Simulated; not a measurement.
# Hg2Cl8PdSn2, a composed functional +U: a self-consistent calculation at fixed positions

Program: an electronic-structure code (development build), plane waves with its own PAW datasets. The cell is a known structure type with other elements put in, then strained and with its atoms displaced. It was generated, and needn't be a real material.

## Input

Lengths are in Å, energies in eV and positions fractional. Keys for the starting density, mixing and convergence are left out.

```yaml
crystal:
  lattice:
    - [5.542437, 3.257841, -0.01567]
    - [5.531325, -3.239184, 0.005509]
    - [3.255429, 0.034182, -8.689047]
  atoms:
    - { symbol: Hg, position: [0.11474, 0.181566, 0.563022] }
    - { symbol: Hg, position: [0.873323, 0.859526, 0.384365] }
    - { symbol: Cl, position: [0.913204, 0.934658, 0.685341] }
    - { symbol: Cl, position: [0.111967, 0.071641, 0.280208] }
    - { symbol: Cl, position: [0.909751, 0.388014, 0.860182] }
    - { symbol: Cl, position: [0.550679, 0.132851, 0.149376] }
    - { symbol: Cl, position: [0.105945, 0.662956, 0.1335] }
    - { symbol: Cl, position: [0.392611, 0.925157, 0.863988] }
    - { symbol: Pd, position: [0.029542, 0.002052, 0.99517] }
    - { symbol: Sn, position: [0.35997, 0.345865, 0.807557] }
    - { symbol: Sn, position: [0.597828, 0.626608, 0.167404] }
    - { symbol: Cl, position: [0.347172, 0.369575, 0.506393] }
    - { symbol: Cl, position: [0.650308, 0.607325, 0.500466] }
kpoints:
  mp_grid: { grid: [3, 3, 2], shift: [0.0, 0.0, 0.0] }
magnetization:
  spin_polarized: false
scf:
  occupations: { method: gaussian, width: 0.0605 }
  lower_state_search: "off"
hamiltonian:
  pseudopotentials: { kind: paw }
  xc: { exchange: rpbe, correlation: lda }
  hubbard:
    projectors: all-electron-ortho-atomic
    sites: [{ species: Pd, l: d, u_eff: 2.36 }]
basis:
  ecutwfc: 420
```

## Result

- Free energy: -55870.9509 eV per cell, -4297.7655 eV per atom (its zero depends on the PAW datasets)
- Energy extrapolated to zero smearing: -55870.9477 eV per cell
- Valence electrons: 142
- k-points at the start of the run: 10
- Spin: not polarised

Electrons near each atom are the smooth valence density's integral over a sphere (radii in Å: Hg 1.40, Cl 1.28, Pd 1.40, Sn 1.40). The spheres may overlap, only waves up to 11 Å⁻¹ are summed, and the values aren't ionic charges.

| Atom | Electrons |
|---|---|
| Hg 1 | 18.71 |
| Hg 2 | 18.62 |
| Cl 3 | 6.28 |
| Cl 4 | 6.30 |
| Cl 5 | 6.36 |
| Cl 6 | 6.23 |
| Cl 7 | 6.53 |
| Cl 8 | 6.47 |
| Pd 9 | 17.88 |
| Sn 10 | 11.99 |
| Sn 11 | 11.81 |
| Cl 12 | 6.39 |
| Cl 13 | 6.26 |

Eigenvalues of the Hubbard occupation matrices (for one spin):

- Pd 9 4d: 0.75 0.97 0.98 0.98 0.99

Long-wave Fourier components of the smooth valence density, as its integral over the cell times exp(-iG·r), in electrons:

| h k l | d, Å | Re | Im |
|---|---|---|---|
| 0 0 1 | 8.686 | -3.52 | -4.14 |
| 1 0 0 | 5.507 | 25.7 | -7.12 |
| 0 1 0 | 5.503 | 23.0 | -5.02 |
| 1 1 1 | 5.356 | 21.8 | -8.59 |
| 1 1 0 | 5.183 | 5.72 | -2.99 |
| 1 0 1 | 5.118 | 10.4 | -3.39 |
| 0 1 1 | 5.083 | 27.4 | 1.10 |
| 0 0 2 | 4.343 | 12.5 | 1.13 |
| 0 1 -1 | 4.309 | -23.8 | 8.26 |
| 1 0 -1 | 4.293 | -25.5 | -3.41 |
| 1 1 2 | 4.117 | -9.18 | -16.8 |
| 1 1 -1 | 3.889 | 11.2 | 2.18 |
| 1 0 2 | 3.782 | 14.2 | 0.98 |
| 0 1 2 | 3.756 | 6.08 | 1.92 |

This state isn't known to be the ground state.
